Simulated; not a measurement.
# Ba2NO6Fe, r2SCAN: a self-consistent calculation at fixed positions

Program: an electronic-structure code (development build), plane waves with its own PAW datasets. The cell is a known structure type with other elements put in, then strained and with its atoms displaced. It was generated, and needn't be a real material.

## Input

Lengths are in Å, energies in eV and positions fractional. Keys for the starting density, mixing and convergence are left out.

```yaml
crystal:
  lattice:
    - [-0.004455, 4.107104, 4.094043]
    - [3.992564, -0.090721, 4.180309]
    - [3.953283, 4.154089, -0.05144]
  atoms:
    - { symbol: Ba, position: [0.250347, 0.260737, 0.255771] }
    - { symbol: Ba, position: [0.750681, 0.769926, 0.747157] }
    - { symbol: "N", position: [0.990829, 0.009456, 0.011729] }
    - { symbol: O, position: [0.76103, 0.242182, 0.238068] }
    - { symbol: O, position: [0.244114, 0.765629, 0.22286] }
    - { symbol: O, position: [0.238575, 0.771287, 0.776908] }
    - { symbol: O, position: [0.759531, 0.241729, 0.776718] }
    - { symbol: O, position: [0.216445, 0.232037, 0.768094] }
    - { symbol: O, position: [0.77323, 0.758824, 0.232316] }
    - { symbol: Fe, position: [0.505815, 0.501915, 0.495444] }
kpoints:
  mp_grid: { grid: [4, 4, 4], shift: [0.5, 0.5, 0.5] }
magnetization:
  spin_polarized: false
scf:
  occupations: { method: cold, width: 0.1061 }
  lower_state_search: "off"
hamiltonian:
  pseudopotentials: { kind: paw }
  xc: r2scan
basis:
  ecutwfc: 500
```

## Result

- Free energy: -20201.0846 eV per cell, -2020.1085 eV per atom (its zero depends on the PAW datasets)
- Energy extrapolated to zero smearing: -20201.0814 eV per cell
- Valence electrons: 77
- k-points at the start of the run: 32
- Spin: not polarised

Electrons near each atom are the smooth valence density's integral over a sphere (radii in Å: Ba 1.40, N 1.02, O 0.95, Fe 1.40). The spheres may overlap, only waves up to 11 Å⁻¹ are summed, and the values aren't ionic charges.

| Atom | Electrons |
|---|---|
| Ba 1 | 7.36 |
| Ba 2 | 7.36 |
| N 3 | 4.15 |
| O 4 | 5.49 |
| O 5 | 5.46 |
| O 6 | 5.45 |
| O 7 | 5.46 |
| O 8 | 5.46 |
| O 9 | 5.47 |
| Fe 10 | 15.19 |

Long-wave Fourier components of the smooth valence density, as its integral over the cell times exp(-iG·r), in electrons:

| h k l | d, Å | Re | Im |
|---|---|---|---|
| 0 1 0 | 4.817 | -6.55 | -0.12 |
| 0 0 1 | 4.755 | -5.57 | -0.75 |
| 1 0 0 | 4.688 | -6.35 | 0.79 |
| 1 1 1 | 4.682 | -4.93 | -0.08 |
| 1 0 1 | 4.174 | 16.3 | -0.08 |
| 1 1 0 | 4.161 | 16.5 | -0.96 |
| 0 1 1 | 3.975 | 16.5 | 1.78 |
| 0 1 -1 | 2.997 | 12.4 | -1.02 |
| 2 1 1 | 2.900 | 12.1 | -2.52 |
| 1 -1 0 | 2.894 | 11.6 | 0.21 |
| 1 2 1 | 2.886 | 11.9 | -2.17 |
| 1 1 2 | 2.864 | 12.1 | 0.83 |
| 1 0 -1 | 2.862 | 11.8 | -1.11 |
| 1 -1 1 | 2.537 | -9.71 | 0.01 |

This state isn't known to be the ground state.
